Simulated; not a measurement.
# Ir2Si2Sm, r2SCAN: a self-consistent calculation at fixed positions

Program: an electronic-structure code (development build), plane waves with its own PAW datasets. The cell matches entry 1539471 of the Crystallography Open Database, at 1.003 times its volume per atom.

## Input

Lengths are in Å, energies in eV and positions fractional. Keys for the starting density, mixing and convergence are left out.

```yaml
crystal:
  lattice:
    - [0.0, 4.066938, 0.0]
    - [4.066938, 0.0, 0.0]
    - [2.033469, 2.033469, -5.012853]
  atoms:
    - { symbol: Ir, position: [0.75, 0.25, 0.5] }
    - { symbol: Ir, position: [0.25, 0.75, 0.5] }
    - { symbol: Si, position: [0.375, 0.375, 0.25] }
    - { symbol: Si, position: [0.625, 0.625, 0.75] }
    - { symbol: Sm, position: [0.0, 0.0, 0.0] }
kpoints:
  mp_grid: { grid: [5, 5, 4], shift: [0.0, 0.0, 0.5] }
magnetization:
  spin_polarized: false
scf:
  occupations: { method: fermi_dirac }
  lower_state_search: standard
hamiltonian:
  pseudopotentials: { kind: paw }
  xc: r2scan
basis:
  ecutwfc: 500
```

## Result

- Free energy: -33434.4196 eV per cell, -6686.8839 eV per atom (its zero depends on the PAW datasets)
- Energy extrapolated to zero smearing: -33434.3504 eV per cell
- Valence electrons: 58
- k-points at the start of the run: 50 (the crystal's symmetry wasn't imposed)
- Spin: not polarised

Electrons near each atom are the smooth valence density's integral over a sphere (radii in Å: Ir 1.40, Si 1.40, Sm 1.40). The spheres may overlap, only waves up to 11 Å⁻¹ are summed, and the values aren't ionic charges.

| Atom | Electrons |
|---|---|
| Ir 1 | 16.34 |
| Ir 2 | 16.34 |
| Si 3 | 4.07 |
| Si 4 | 4.07 |
| Sm 5 | 13.73 |

Long-wave Fourier components of the smooth valence density, as its integral over the cell times exp(-iG·r), in electrons:

| h k l | d, Å | Re | Im |
|---|---|---|---|
| 0 0 1 | 5.013 | -15.4 | 0.00 |
| 0 1 0 | 3.769 | 7.97 | 0.00 |
| 0 1 1 | 3.769 | 7.97 | 0.00 |
| 1 0 0 | 3.769 | 7.97 | 0.00 |
| 1 0 1 | 3.769 | 7.97 | 0.00 |
| 1 1 1 | 2.876 | -9.00 | 0.00 |
| 1 -1 0 | 2.876 | -9.00 | 0.00 |
| 0 1 2 | 2.582 | 8.25 | 0.00 |
| 0 1 -1 | 2.582 | 8.25 | 0.00 |
| 1 0 2 | 2.582 | 8.25 | 0.00 |
| 1 0 -1 | 2.582 | 8.25 | 0.00 |
| 0 0 2 | 2.506 | 22.0 | 0.00 |
| 1 1 0 | 2.494 | 23.1 | 0.00 |
| 1 1 2 | 2.494 | 23.1 | 0.00 |

This state isn't known to be the ground state.
